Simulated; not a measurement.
# Zn2Ce2, PBE: a self-consistent calculation at fixed positions

Program: an electronic-structure code (development build), plane waves with its own PAW datasets. The cell matches entry 1524573 of the Crystallography Open Database, at 1.011 times its volume per atom.

## Input

Lengths are in Å, energies in eV and positions fractional. Keys for the starting density, mixing and convergence are left out.

```yaml
crystal:
  lattice:
    - [3.71074194, 0.0, 3.71074194]
    - [0.0, 3.71074194, 0.0]
    - [3.71074194, 0.0, -3.71074194]
  atoms:
    - { symbol: Zn, position: [0.0, 0.5, 0.5] }
    - { symbol: Zn, position: [0.5, 0.5, 0.0] }
    - { symbol: Ce, position: [0.0, 0.0, 0.0], spin: 1.0 }
    - { symbol: Ce, position: [0.5, 0.0, 0.5], spin: -1.0 }
kpoints:
  mp_grid: { grid: [4, 5, 4], shift: [0.0, 0.5, 0.0] }
magnetization:
  spin_polarized: true
scf:
  occupations: { method: fermi_dirac }
hamiltonian:
  pseudopotentials: { kind: paw }
  xc: pbe
basis:
  ecutwfc: 420
```

## Result

- Free energy: -19790.1401 eV per cell, -4947.5350 eV per atom (its zero depends on the PAW datasets)
- Energy extrapolated to zero smearing: -19789.9104 eV per cell
- Valence electrons: 48
- k-points at the start of the run: 18
- Spin: collinear
- Total spin moment of the cell: about 0.0 μB

Electrons near each atom are the smooth valence density's integral over a sphere (radii in Å: Zn 1.40, Ce 1.40). The spheres may overlap, only waves up to 11 Å⁻¹ are summed, and the values aren't ionic charges. The spin moments are the program's own, from other spheres that don't overlap.

| Atom | Electrons | Spin moment, μB |
|---|---|---|
| Zn 1 | 11.24 | 0.00 |
| Zn 2 | 11.24 | 0.00 |
| Ce 3 | 9.35 | 0.77 |
| Ce 4 | 9.35 | -0.77 |

Long-wave Fourier components of the smooth valence density, as its integral over the cell times exp(-iG·r), in electrons:

| h k l | d, Å | Re | Im |
|---|---|---|---|
| 0 1 0 | 3.711 | -6.47 | 0.00 |
| 1 0 1 | 3.711 | -6.47 | 0.00 |
| 1 0 -1 | 3.711 | -6.47 | 0.00 |
| 0 0 2 | 2.624 | 22.5 | 0.00 |
| 1 1 1 | 2.624 | 22.5 | 0.00 |
| 1 1 -1 | 2.624 | 22.5 | 0.00 |
| 1 -1 1 | 2.624 | 22.5 | 0.00 |
| 1 -1 -1 | 2.624 | 22.5 | 0.00 |
| 2 0 0 | 2.624 | 22.5 | 0.00 |
| 0 1 2 | 2.142 | -9.13 | 0.00 |
| 0 1 -2 | 2.142 | -9.13 | 0.00 |
| 2 1 0 | 2.142 | -9.13 | 0.00 |
| 2 -1 0 | 2.142 | -9.13 | 0.00 |
| 0 2 0 | 1.855 | 14.1 | 0.00 |

This state isn't known to be the ground state. An open f shell has many self-consistent states, and a run often ends in a higher one.
